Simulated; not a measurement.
# CoSiMn2S4, PBE with spin-orbit coupling: a self-consistent calculation at fixed positions

Program: an electronic-structure code (development build), plane waves with its own PAW datasets. The cell is a known structure type with other elements put in, at an estimated volume. It was generated, and needn't be a real material.

## Input

Lengths are in Å, energies in eV and positions fractional. Keys for the starting density, mixing and convergence are left out.

```yaml
crystal:
  lattice:
    - [0.0, 5.20878008, 0.0]
    - [5.20878008, 0.0, 0.0]
    - [2.60438954, 2.60438954, -5.10350362]
  atoms:
    - { symbol: Co, position: [0.0, 0.0, 0.0], spin: 3, spin_axis: [0.4138, 0.4138, -0.81088] }
    - { symbol: Si, position: [0.5, 0.5, 0.0] }
    - { symbol: Mn, position: [0.75, 0.25, 0.5], spin: 4.5, spin_axis: [0.4138, 0.4138, -0.81088] }
    - { symbol: Mn, position: [0.25, 0.75, 0.5], spin: 4.5, spin_axis: [0.4138, 0.4138, -0.81088] }
    - { symbol: S, position: [0.3931, 0.3931, 0.7534] }
    - { symbol: S, position: [0.6069, 0.1465, 0.2466] }
    - { symbol: S, position: [0.8535, 0.8535, 0.7534] }
    - { symbol: S, position: [0.1465, 0.6069, 0.2466] }
kpoints:
  mp_grid: { grid: [4, 4, 4], shift: [0.0, 0.0, 0.0] }
magnetization:
  noncollinear: true
  spin_orbit: true
scf:
  occupations: { method: fermi_dirac }
hamiltonian:
  pseudopotentials: { kind: paw_fr }
  xc: pbe
basis:
  ecutwfc: 420
```

## Result

- Free energy: -17171.0629 eV per cell, -2146.3829 eV per atom (its zero depends on the PAW datasets)
- Energy extrapolated to zero smearing: -17170.9603 eV per cell
- Valence electrons: 75
- k-points at the start of the run: 36
- Spin: spinor wavefunctions
- Total spin moment of the cell: about (1.3, 1.3, -0.1) μB

Electrons near each atom are the smooth valence density's integral over a sphere (radii in Å: Co 1.39, Si 1.40, Mn 1.40, S 1.32). The spheres may overlap, only waves up to 11 Å⁻¹ are summed, and the values aren't ionic charges. The spin moments are the program's own, under a smooth weight round each atom that overlaps its neighbours', so an atom can show some of a neighbour's spin and they needn't add up to the total.

| Atom | Electrons | Spin moment (x, y, z), μB |
|---|---|---|
| Co 1 | 16.49 | 0.99, 0.99, -0.03 |
| Si 2 | 4.22 | 0.00, 0.00, 0.00 |
| Mn 3 | 14.69 | 2.37, -2.17, -0.01 |
| Mn 4 | 14.69 | -2.17, 2.37, -0.01 |
| S 5 | 5.71 | 0.02, 0.02, 0.00 |
| S 6 | 5.71 | 0.02, 0.02, 0.00 |
| S 7 | 5.71 | 0.02, 0.02, 0.00 |
| S 8 | 5.71 | 0.02, 0.02, 0.00 |

Long-wave Fourier components of the smooth valence density, as its integral over the cell times exp(-iG·r), in electrons:

| h k l | d, Å | Re | Im |
|---|---|---|---|
| 0 0 1 | 5.104 | -7.90 | 0.00 |
| 0 1 0 | 4.640 | 11.1 | 0.00 |
| 1 0 0 | 4.640 | 11.1 | 0.00 |
| 0 1 1 | 4.640 | 11.1 | 0.00 |
| 1 0 1 | 4.640 | 11.1 | 0.00 |
| 1 -1 0 | 3.683 | -7.53 | 0.00 |
| 1 1 1 | 3.683 | -7.53 | 0.00 |
| 1 1 0 | 2.987 | 34.2 | 10.3 |
| 1 -1 1 | 2.987 | 34.2 | 10.3 |
| 1 -1 -1 | 2.987 | 34.2 | -10.3 |
| 1 1 2 | 2.987 | 34.2 | -10.3 |
| 0 1 -1 | 2.849 | 12.3 | 0.00 |
| 1 0 -1 | 2.849 | 12.3 | 0.00 |
| 0 1 2 | 2.849 | 12.3 | 0.00 |

This state isn't known to be the ground state.
